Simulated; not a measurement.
# Sr2IrN2, a composed functional: a self-consistent calculation at fixed positions

Program: an electronic-structure code (development build), plane waves with its own PAW datasets. The cell is a known structure type with other elements put in, at an estimated volume. It was generated, and needn't be a real material.

## Input

Lengths are in Å, energies in eV and positions fractional. Keys for the starting density, mixing and convergence are left out.

```yaml
crystal:
  lattice:
    - [0.0, 3.887876, 0.0]
    - [3.887876, 0.0, 0.0]
    - [1.943938, 1.943938, -6.519612]
  atoms:
    - { symbol: Sr, position: [0.3409, 0.3409, 0.3182] }
    - { symbol: Sr, position: [0.6591, 0.6591, 0.6818] }
    - { symbol: Ir, position: [0.0, 0.0, 0.0], spin: 1.0 }
    - { symbol: "N", position: [0.1449, 0.1449, 0.7102] }
    - { symbol: "N", position: [0.8551, 0.8551, 0.2898] }
kpoints:
  mp_grid: { grid: [5, 5, 3], shift: [0, 0, 0] }
magnetization:
  spin_polarized: true
scf:
  occupations: { method: gaussian, width: 0.0533 }
hamiltonian:
  pseudopotentials: { kind: paw }
  xc:
    exchange: pbe
    correlation: pbe
    exx: { coeff: 0.195, omega: 0.195 }
basis:
  ecutwfc: 420
```

## Result

- Free energy: -19799.0357 eV per cell, -3959.8071 eV per atom (its zero depends on the PAW datasets)
- Energy extrapolated to zero smearing: -19799.0348 eV per cell
- Valence electrons: 47
- k-points at the start of the run: 24
- Spin: collinear
- Total spin moment of the cell: about 1.0 μB

Electrons near each atom are the smooth valence density's integral over a sphere (radii in Å: Sr 1.40, Ir 1.40, N 1.02). The spheres may overlap, only waves up to 11 Å⁻¹ are summed, and the values aren't ionic charges. The spin moments are the program's own, from other spheres that don't overlap.

| Atom | Electrons | Spin moment, μB |
|---|---|---|
| Sr 1 | 8.08 | 0.02 |
| Sr 2 | 8.08 | 0.02 |
| Ir 3 | 16.25 | 0.37 |
| N 4 | 4.86 | 0.07 |
| N 5 | 4.86 | 0.07 |

Long-wave Fourier components of the smooth valence density, as its integral over the cell times exp(-iG·r), in electrons:

| h k l | d, Å | Re | Im |
|---|---|---|---|
| 0 0 1 | 6.520 | 6.04 | 0.00 |
| 0 1 0 | 3.726 | 10.4 | 0.00 |
| 0 1 1 | 3.726 | 10.4 | 0.00 |
| 1 0 0 | 3.726 | 10.4 | 0.00 |
| 1 0 1 | 3.726 | 10.4 | 0.00 |
| 0 0 2 | 3.260 | -2.32 | 0.00 |
| 0 1 -1 | 2.898 | 12.2 | 0.00 |
| 1 0 -1 | 2.898 | 12.2 | 0.00 |
| 0 1 2 | 2.898 | 12.2 | 0.00 |
| 1 0 2 | 2.898 | 12.2 | 0.00 |
| 1 1 1 | 2.749 | 23.5 | 0.00 |
| 1 -1 0 | 2.749 | 23.7 | 0.00 |
| 1 1 0 | 2.533 | 3.37 | 0.00 |
| 1 1 2 | 2.533 | 3.37 | 0.00 |

This state isn't known to be the ground state.
